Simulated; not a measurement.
# LuBi2O4BrCl, RPBE: a self-consistent calculation at fixed positions

Program: an electronic-structure code (development build), plane waves with its own PAW datasets. The cell is a crystal's, with a point defect. It was generated, and needn't be a real material.

## Input

Lengths are in Å, energies in eV and positions fractional. Keys for the starting density, mixing and convergence are left out.

```yaml
crystal:
  lattice:
    - [3.963161, 0.010906, -0.000577]
    - [0.010906, 3.955692, -0.042282]
    - [-0.00137, -0.1004, 9.368935]
  atoms:
    - { symbol: Lu, position: [0.999172, 0.999308, 0.994321] }
    - { symbol: Bi, position: [0.503069, 0.499183, 0.728796] }
    - { symbol: Bi, position: [0.498143, 0.485097, 0.269203] }
    - { symbol: O, position: [0.499085, 0.000609, 0.857078] }
    - { symbol: O, position: [0.999563, 0.497438, 0.85814] }
    - { symbol: O, position: [0.509905, 0.996798, 0.145092] }
    - { symbol: O, position: [0.003345, 0.490198, 0.142505] }
    - { symbol: Br, position: [0.001872, 0.998426, 0.495819] }
    - { symbol: Cl, position: [0.490434, 0.765355, 0.500443] }
kpoints:
  mp_grid: { grid: [5, 5, 2], shift: [0.5, 0.0, 0.0] }
magnetization:
  spin_polarized: false
scf:
  occupations: { method: fermi_dirac }
  lower_state_search: "off"
hamiltonian:
  pseudopotentials: { kind: paw }
  xc: rpbe
basis:
  ecutwfc: 420
```

## Result

- Free energy: -45716.2829 eV per cell, -5079.5870 eV per atom (its zero depends on the PAW datasets)
- Energy extrapolated to zero smearing: -45716.2524 eV per cell
- Valence electrons: 93
- k-points at the start of the run: 26
- Spin: not polarised

Electrons near each atom are the smooth valence density's integral over a sphere (radii in Å: Lu 1.40, Bi 1.40, O 0.95, Br 1.40, Cl 1.28). The spheres may overlap, only waves up to 11 Å⁻¹ are summed, and the values aren't ionic charges.

| Atom | Electrons |
|---|---|
| Lu 1 | 22.82 |
| Bi 2 | 12.79 |
| Bi 3 | 12.81 |
| O 4 | 5.67 |
| O 5 | 5.66 |
| O 6 | 5.66 |
| O 7 | 5.65 |
| Br 8 | 6.49 |
| Cl 9 | 6.83 |

Long-wave Fourier components of the smooth valence density, as its integral over the cell times exp(-iG·r), in electrons:

| h k l | d, Å | Re | Im |
|---|---|---|---|
| 0 0 1 | 9.367 | 22.1 | 0.59 |
| 0 0 2 | 4.684 | 4.51 | 1.47 |
| 1 0 0 | 3.963 | -0.70 | 0.06 |
| 0 1 0 | 3.955 | 4.44 | 3.41 |
| 0 1 -1 | 3.672 | 18.1 | -4.86 |
| 1 0 -1 | 3.650 | 22.2 | -0.09 |
| 1 0 1 | 3.650 | 22.0 | 1.09 |
| 0 1 1 | 3.616 | 16.3 | -3.76 |
| 0 0 3 | 3.122 | 0.09 | 2.03 |
| 0 1 -2 | 3.054 | 35.7 | 2.93 |
| 1 0 -2 | 3.026 | 31.9 | -1.83 |
| 1 0 2 | 3.025 | 32.4 | 1.31 |
| 0 1 2 | 2.990 | 35.2 | 5.97 |
| 1 1 0 | 2.807 | 16.2 | -2.44 |

This state isn't known to be the ground state.
